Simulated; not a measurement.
# Te2AgSbCaMg2As2, r2SCAN: a self-consistent calculation at fixed positions

Program: an electronic-structure code (development build), plane waves with its own PAW datasets. The cell is a stack of two films. It was generated, and needn't be a real material.

## Input

Lengths are in Å, energies in eV and positions fractional. Keys for the starting density, mixing and convergence are left out.

```yaml
crystal:
  lattice:
    - [4.343625, -0.127956, 0.07008]
    - [2.282623, -3.801133, -0.015426]
    - [0.24278, 0.201878, 14.739207]
  atoms:
    - { symbol: Te, position: [0.28121, 0.714225, 0.282034] }
    - { symbol: Te, position: [0.611259, 0.055212, 0.052914] }
    - { symbol: Ag, position: [0.926228, 0.387739, 0.175143] }
    - { symbol: Sb, position: [0.593516, 0.053091, 0.400741] }
    - { symbol: Ca, position: [0.93269, 0.810714, 0.729186] }
    - { symbol: Mg, position: [0.197573, 0.155934, 0.56279] }
    - { symbol: Mg, position: [0.567883, 0.462211, 0.917116] }
    - { symbol: As, position: [0.211799, 0.137476, 0.852784] }
    - { symbol: As, position: [0.546195, 0.499877, 0.622475] }
kpoints:
  mp_grid: { grid: [5, 5, 2], shift: [0.5, 0.0, 0.0] }
magnetization:
  spin_polarized: false
scf:
  occupations: { method: cold, width: 0.0103 }
  lower_state_search: "off"
hamiltonian:
  pseudopotentials: { kind: paw }
  xc: r2scan
basis:
  ecutwfc: 500
```

## Result

- Free energy: -43499.7479 eV per cell, -4833.3053 eV per atom (its zero depends on the PAW datasets)
- Energy extrapolated to zero smearing: -43499.7478 eV per cell
- Valence electrons: 126
- k-points at the start of the run: 26
- Spin: not polarised

Electrons near each atom are the smooth valence density's integral over a sphere (radii in Å: Te 1.40, Ag 1.40, Sb 1.40, Ca 1.40, Mg 1.40, As 1.40). The spheres may overlap, only waves up to 11 Å⁻¹ are summed, and the values aren't ionic charges.

| Atom | Electrons |
|---|---|
| Te 1 | 14.01 |
| Te 2 | 14.07 |
| Ag 3 | 17.95 |
| Sb 4 | 12.96 |
| Ca 5 | 8.46 |
| Mg 6 | 8.99 |
| Mg 7 | 8.98 |
| As 8 | 14.12 |
| As 9 | 14.23 |

Long-wave Fourier components of the smooth valence density, as its integral over the cell times exp(-iG·r), in electrons:

| h k l | d, Å | Re | Im |
|---|---|---|---|
| 0 0 1 | 14.729 | 4.74 | -5.23 |
| 0 0 2 | 7.364 | -8.69 | -6.18 |
| 0 0 3 | 4.910 | -1.76 | 14.1 |
| 1 1 0 | 3.850 | 0.55 | -8.79 |
| 1 1 1 | 3.739 | -3.25 | 0.38 |
| 0 1 0 | 3.731 | 1.91 | -16.7 |
| 1 1 -1 | 3.711 | -8.69 | -7.08 |
| 0 0 4 | 3.682 | -21.7 | -3.34 |
| 1 0 0 | 3.655 | -13.1 | -0.80 |
| 0 1 -1 | 3.642 | -3.85 | -10.2 |
| 0 1 1 | 3.592 | 2.58 | -7.35 |
| 1 0 1 | 3.584 | 11.5 | 3.40 |
| 1 0 -1 | 3.513 | -0.39 | 10.8 |
| 1 1 2 | 3.434 | -17.7 | 7.22 |

This state isn't known to be the ground state.
